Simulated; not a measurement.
# LuO6RuZr2, revPBE +U: a self-consistent calculation at fixed positions

Program: an electronic-structure code (development build), plane waves with its own PAW datasets. The cell is a known structure type with other elements put in, at an estimated volume. It was generated, and needn't be a real material.

## Input

Lengths are in Å, energies in eV and positions fractional. Keys for the starting density, mixing and convergence are left out.

```yaml
crystal:
  lattice:
    - [0.0, 3.795462, 3.795462]
    - [3.795462, 0.0, 3.795462]
    - [3.795462, 3.795462, 0.0]
  symmetry: { detect: false, time_reversal: true }
  atoms:
    - { symbol: Lu, position: [0.0, 0.0, 0.0] }
    - { symbol: O, position: [0.7369, 0.2631, 0.2631] }
    - { symbol: O, position: [0.2631, 0.7369, 0.2631] }
    - { symbol: O, position: [0.2631, 0.7369, 0.7369] }
    - { symbol: O, position: [0.7369, 0.2631, 0.7369] }
    - { symbol: O, position: [0.2631, 0.2631, 0.7369] }
    - { symbol: O, position: [0.7369, 0.7369, 0.2631] }
    - { symbol: Ru, position: [0.5, 0.5, 0.5], spin: 2.0 }
    - { symbol: Zr, position: [0.25, 0.25, 0.25] }
    - { symbol: Zr, position: [0.75, 0.75, 0.75] }
kpoints:
  mp_grid: { grid: [4, 4, 4], shift: [0.0, 0.0, 0.0] }
magnetization:
  spin_polarized: true
scf:
  occupations: { method: fermi_dirac, width: 0.0758 }
  lower_state_search: "off"
hamiltonian:
  pseudopotentials: { kind: paw }
  xc: revpbe
  hubbard:
    projectors: all-electron-ortho-atomic
    sites: [{ l: d, u: 4.54, j: 0.97, site: 7 }]
    double_counting: amf
basis:
  ecutwfc: 420
```

## Result

- Free energy: -32413.6674 eV per cell, -3241.3667 eV per atom (its zero depends on the PAW datasets)
- Energy extrapolated to zero smearing: -32413.6367 eV per cell
- Valence electrons: 101
- k-points at the start of the run: 36
- Spin: collinear
- Total spin moment of the cell: about 0.0 μB

Electrons near each atom are the smooth valence density's integral over a sphere (radii in Å: Lu 1.40, O 0.95, Ru 1.40, Zr 1.40). The spheres may overlap, only waves up to 11 Å⁻¹ are summed, and the values aren't ionic charges. The spin moments are the program's own, from other spheres that don't overlap.

| Atom | Electrons | Spin moment, μB |
|---|---|---|
| Lu 1 | 24.37 | 0.00 |
| O 2 | 5.87 | 0.01 |
| O 3 | 5.88 | 0.00 |
| O 4 | 5.87 | 0.01 |
| O 5 | 5.88 | 0.00 |
| O 6 | 5.88 | 0.00 |
| O 7 | 5.88 | 0.00 |
| Ru 8 | 18.10 | 0.07 |
| Zr 9 | 9.69 | -0.06 |
| Zr 10 | 9.69 | -0.06 |

Eigenvalues of the Hubbard occupation matrices (spin up; spin down):

- Ru 8 4d: 0.39 0.39 0.78 0.86 0.86; 0.39 0.40 0.78 0.78 0.86

Long-wave Fourier components of the smooth valence density, as its integral over the cell times exp(-iG·r), in electrons:

| h k l | d, Å | Re | Im |
|---|---|---|---|
| 0 0 1 | 4.383 | 5.69 | 0.00 |
| 0 1 0 | 4.383 | 5.69 | 0.00 |
| 1 0 0 | 4.383 | 5.69 | 0.00 |
| 1 1 1 | 4.383 | 5.69 | 0.00 |
| 0 1 1 | 3.796 | 26.5 | 0.00 |
| 1 0 1 | 3.796 | 26.4 | 0.00 |
| 1 1 0 | 3.796 | 26.4 | 0.00 |
| 0 1 -1 | 2.684 | 26.9 | 0.00 |
| 1 0 -1 | 2.684 | 26.9 | 0.00 |
| 1 1 2 | 2.684 | 26.9 | 0.00 |
| 1 2 1 | 2.684 | 26.9 | 0.00 |
| 1 -1 0 | 2.684 | 26.9 | 0.00 |
| 2 1 1 | 2.684 | 26.9 | 0.00 |
| 1 1 -1 | 2.289 | 7.69 | 0.00 |

This state isn't known to be the ground state.
